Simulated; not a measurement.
# Au2Rb2Te2, LDA with spin-orbit coupling: a self-consistent calculation at fixed positions

Program: an electronic-structure code (development build), plane waves with its own PAW datasets. The cell is a known structure type with other elements put in, at an estimated volume. It was generated, and needn't be a real material.

## Input

Lengths are in Å, energies in eV and positions fractional. Keys for the starting density, mixing and convergence are left out.

```yaml
crystal:
  lattice:
    - [2.396063, 4.150099, 0.0]
    - [-2.396063, 4.150099, 0.0]
    - [0.0, 0.0, 10.05047]
  atoms:
    - { symbol: Au, position: [0.3333, 0.3334, 0.25] }
    - { symbol: Au, position: [0.6666, 0.6667, 0.75] }
    - { symbol: Rb, position: [0.0, 0.0, 0.0] }
    - { symbol: Rb, position: [0.0, 0.0, 0.5] }
    - { symbol: Te, position: [0.3333, 0.3334, 0.75] }
    - { symbol: Te, position: [0.6666, 0.6667, 0.25] }
kpoints:
  mp_grid: { grid: [4, 4, 2], shift: [0.0, 0.0, 0.5] }
magnetization:
  noncollinear: true
  spin_orbit: true
scf:
  occupations: { method: fermi_dirac }
hamiltonian:
  pseudopotentials: { kind: paw_fr }
  xc: lda
basis:
  ecutwfc: 420
```

## Result

- Free energy: -45807.5752 eV per cell, -7634.5959 eV per atom (its zero depends on the PAW datasets)
- Energy extrapolated to zero smearing: -45807.5604 eV per cell
- Valence electrons: 88
- k-points at the start of the run: 7
- Spin: spinor wavefunctions, with every site's spin moment under 0.01 μB

Electrons near each atom are the smooth valence density's integral over a sphere (radii in Å: Au 1.40, Rb 1.40, Te 1.40). The spheres may overlap, only waves up to 11 Å⁻¹ are summed, and the values aren't ionic charges.

| Atom | Electrons |
|---|---|
| Au 1 | 17.81 |
| Au 2 | 17.81 |
| Rb 3 | 7.45 |
| Rb 4 | 7.45 |
| Te 5 | 14.13 |
| Te 6 | 14.13 |

Long-wave Fourier components of the smooth valence density, as the integral over the cell of the density times exp(-iG·r), in electrons:

| h k l | d, Å | Re | Im |
|---|---|---|---|
| 0 0 2 | 5.025 | -44.5 | 0.00 |
| 0 1 0 | 4.150 | -15.0 | 0.01 |
| 1 0 0 | 4.150 | -15.0 | -0.01 |
| 1 1 0 | 4.150 | -15.0 | 0.00 |
| 0 1 1 | 3.836 | -4.68 | 0.00 |
| 0 1 -1 | 3.836 | 4.68 | 0.00 |
| 1 0 1 | 3.836 | -4.68 | 0.00 |
| 1 0 -1 | 3.836 | 4.68 | 0.00 |
| 1 1 1 | 3.836 | 4.68 | 0.00 |
| 1 1 -1 | 3.836 | -4.68 | 0.00 |
| 0 1 2 | 3.200 | 31.2 | -0.01 |
| 0 1 -2 | 3.200 | 31.2 | -0.01 |
| 1 0 2 | 3.200 | 31.2 | 0.01 |
| 1 0 -2 | 3.200 | 31.2 | 0.01 |

This state isn't known to be the ground state.
